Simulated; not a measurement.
# Cl10SbSi, a composed functional: a self-consistent calculation at fixed positions

Program: an electronic-structure code (development build), plane waves with its own PAW datasets. The cell is a crystal's, with a point defect. It was generated, and needn't be a real material.

## Input

Lengths are in Å, energies in eV and positions fractional. Keys for the starting density, mixing and convergence are left out.

```yaml
crystal:
  lattice:
    - [3.734103, 6.476259, 0.001477]
    - [-3.734952, 6.476749, 0.003412]
    - [-0.002069, 0.003019, 7.994684]
  atoms:
    - { symbol: Cl, position: [0.340593, 0.32368, 0.547407] }
    - { symbol: Cl, position: [0.655848, 0.674302, 0.038783] }
    - { symbol: Cl, position: [0.3338, 0.333675, 0.968428] }
    - { symbol: Cl, position: [0.661703, 0.665624, 0.463876] }
    - { symbol: Sb, position: [0.330659, 0.342862, 0.253042] }
    - { symbol: Si, position: [0.656165, 0.662322, 0.756005] }
    - { symbol: Cl, position: [0.160911, 0.140838, 0.248365] }
    - { symbol: Cl, position: [0.849663, 0.314926, 0.763144] }
    - { symbol: Cl, position: [0.677023, 0.161972, 0.236855] }
    - { symbol: Cl, position: [0.855726, 0.837716, 0.75554] }
    - { symbol: Cl, position: [0.148185, 0.668092, 0.251458] }
    - { symbol: Cl, position: [0.302963, 0.849598, 0.741515] }
kpoints:
  mp_grid: { grid: [3, 3, 3], shift: [0.5, 0.5, 0.0] }
magnetization:
  spin_polarized: false
scf:
  occupations: { method: fermi_dirac }
  lower_state_search: "off"
hamiltonian:
  pseudopotentials: { kind: paw }
  xc: { exchange: r2scan, correlation: pbe }
basis:
  ecutwfc: 500
```

## Result

- Free energy: -17982.6144 eV per cell, -1498.5512 eV per atom (its zero depends on the PAW datasets)
- Energy extrapolated to zero smearing: -17982.4721 eV per cell
- Valence electrons: 89
- k-points at the start of the run: 14
- Spin: not polarised

Electrons near each atom are the smooth valence density's integral over a sphere (radii in Å: Cl 1.28, Sb 1.40, Si 1.40). The spheres may overlap, only waves up to 11 Å⁻¹ are summed, and the values aren't ionic charges.

| Atom | Electrons |
|---|---|
| Cl 1 | 6.23 |
| Cl 2 | 6.16 |
| Cl 3 | 6.29 |
| Cl 4 | 6.13 |
| Sb 5 | 13.45 |
| Si 6 | 3.19 |
| Cl 7 | 6.18 |
| Cl 8 | 6.15 |
| Cl 9 | 6.28 |
| Cl 10 | 6.08 |
| Cl 11 | 6.39 |
| Cl 12 | 6.14 |

Long-wave Fourier components of the smooth valence density, as its integral over the cell times exp(-iG·r), in electrons:

| h k l | d, Å | Re | Im |
|---|---|---|---|
| 0 0 1 | 7.995 | 0.92 | -10.0 |
| 1 1 0 | 6.476 | -10.8 | 9.00 |
| 0 1 0 | 6.471 | -11.7 | -8.49 |
| 1 0 0 | 6.470 | -11.2 | -9.62 |
| 1 1 1 | 5.034 | 16.4 | 5.32 |
| 0 1 1 | 5.032 | -15.3 | 4.97 |
| 1 1 -1 | 5.030 | -16.0 | -4.78 |
| 1 0 -1 | 5.030 | 15.6 | -4.42 |
| 1 0 1 | 5.029 | -15.0 | 6.58 |
| 0 1 -1 | 5.028 | 15.3 | -6.04 |
| 0 0 2 | 3.997 | -22.8 | -0.64 |
| 1 2 0 | 3.738 | 20.5 | -2.35 |
| 2 1 0 | 3.738 | 20.4 | 0.60 |
| 1 -1 0 | 3.735 | 20.2 | -0.52 |

This state isn't known to be the ground state.
